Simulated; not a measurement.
# Cl4Ba4H4, r2SCAN: a self-consistent calculation at fixed positions

Program: an electronic-structure code (development build), plane waves with its own PAW datasets. The cell is strained, with displaced atoms. It was generated, and needn't be a real material.

## Input

Lengths are in Å, energies in eV and positions fractional. Keys for the starting density, mixing and convergence are left out.

```yaml
crystal:
  lattice:
    - [8.365156, -0.133209, -0.022056]
    - [-0.066605, 4.188708, -0.00385]
    - [-0.018166, -0.006343, 7.099859]
  atoms:
    - { symbol: Cl, position: [0.14017, 0.265128, 0.654805] }
    - { symbol: Cl, position: [0.640986, 0.123704, 0.697656] }
    - { symbol: Cl, position: [0.40444, 0.729442, 0.343231] }
    - { symbol: Cl, position: [0.885541, 0.869005, 0.370654] }
    - { symbol: Ba, position: [0.120969, 0.2919, 0.21431] }
    - { symbol: Ba, position: [0.623018, 0.173966, 0.211971] }
    - { symbol: Ba, position: [0.359471, 0.81964, 0.805743] }
    - { symbol: Ba, position: [0.865054, 0.708113, 0.807944] }
    - { symbol: H, position: [0.395016, 0.267388, 0.95265] }
    - { symbol: H, position: [0.876875, 0.196882, 0.028622] }
    - { symbol: H, position: [0.102083, 0.739696, 0.033005] }
    - { symbol: H, position: [0.635288, 0.751135, 0.043517] }
kpoints:
  mp_grid: { grid: [2, 4, 3], shift: [0.5, 0.0, 0.5] }
magnetization:
  spin_polarized: false
scf:
  occupations: { method: fermi_dirac }
  lower_state_search: "off"
hamiltonian:
  pseudopotentials: { kind: paw }
  xc: r2scan
basis:
  ecutwfc: 500
```

## Result

- Free energy: -28274.7338 eV per cell, -2356.2278 eV per atom (its zero depends on the PAW datasets)
- Energy extrapolated to zero smearing: -28274.7338 eV per cell
- Valence electrons: 72
- k-points at the start of the run: 12
- Spin: not polarised

Electrons near each atom are the smooth valence density's integral over a sphere (radii in Å: Cl 1.28, Ba 1.40, H 0.66). The spheres may overlap, only waves up to 11 Å⁻¹ are summed, and the values aren't ionic charges.

| Atom | Electrons |
|---|---|
| Cl 1 | 6.30 |
| Cl 2 | 6.35 |
| Cl 3 | 6.31 |
| Cl 4 | 6.32 |
| Ba 5 | 7.41 |
| Ba 6 | 7.48 |
| Ba 7 | 7.46 |
| Ba 8 | 7.42 |
| H 9 | 0.70 |
| H 10 | 0.68 |
| H 11 | 0.69 |
| H 12 | 0.70 |

Long-wave Fourier components of the smooth valence density, as its integral over the cell times exp(-iG·r), in electrons:

| h k l | d, Å | Re | Im |
|---|---|---|---|
| 1 0 0 | 8.362 | -0.09 | 0.79 |
| 0 0 1 | 7.100 | -0.02 | 0.37 |
| 1 0 -1 | 5.426 | -1.25 | 0.49 |
| 1 0 1 | 5.398 | -0.94 | 0.73 |
| 0 1 0 | 4.187 | 8.02 | 0.30 |
| 2 0 0 | 4.181 | -0.39 | -0.31 |
| 1 -1 0 | 3.793 | -2.76 | 7.45 |
| 1 1 0 | 3.697 | -4.86 | 3.66 |
| 2 0 -1 | 3.611 | 3.15 | 4.63 |
| 0 1 -1 | 3.610 | 1.24 | -0.74 |
| 0 1 1 | 3.604 | -5.21 | 0.59 |
| 2 0 1 | 3.595 | -4.24 | -5.35 |
| 0 0 2 | 3.550 | -18.5 | 2.87 |
| 1 -1 -1 | 3.346 | -7.57 | -1.34 |

This state isn't known to be the ground state.
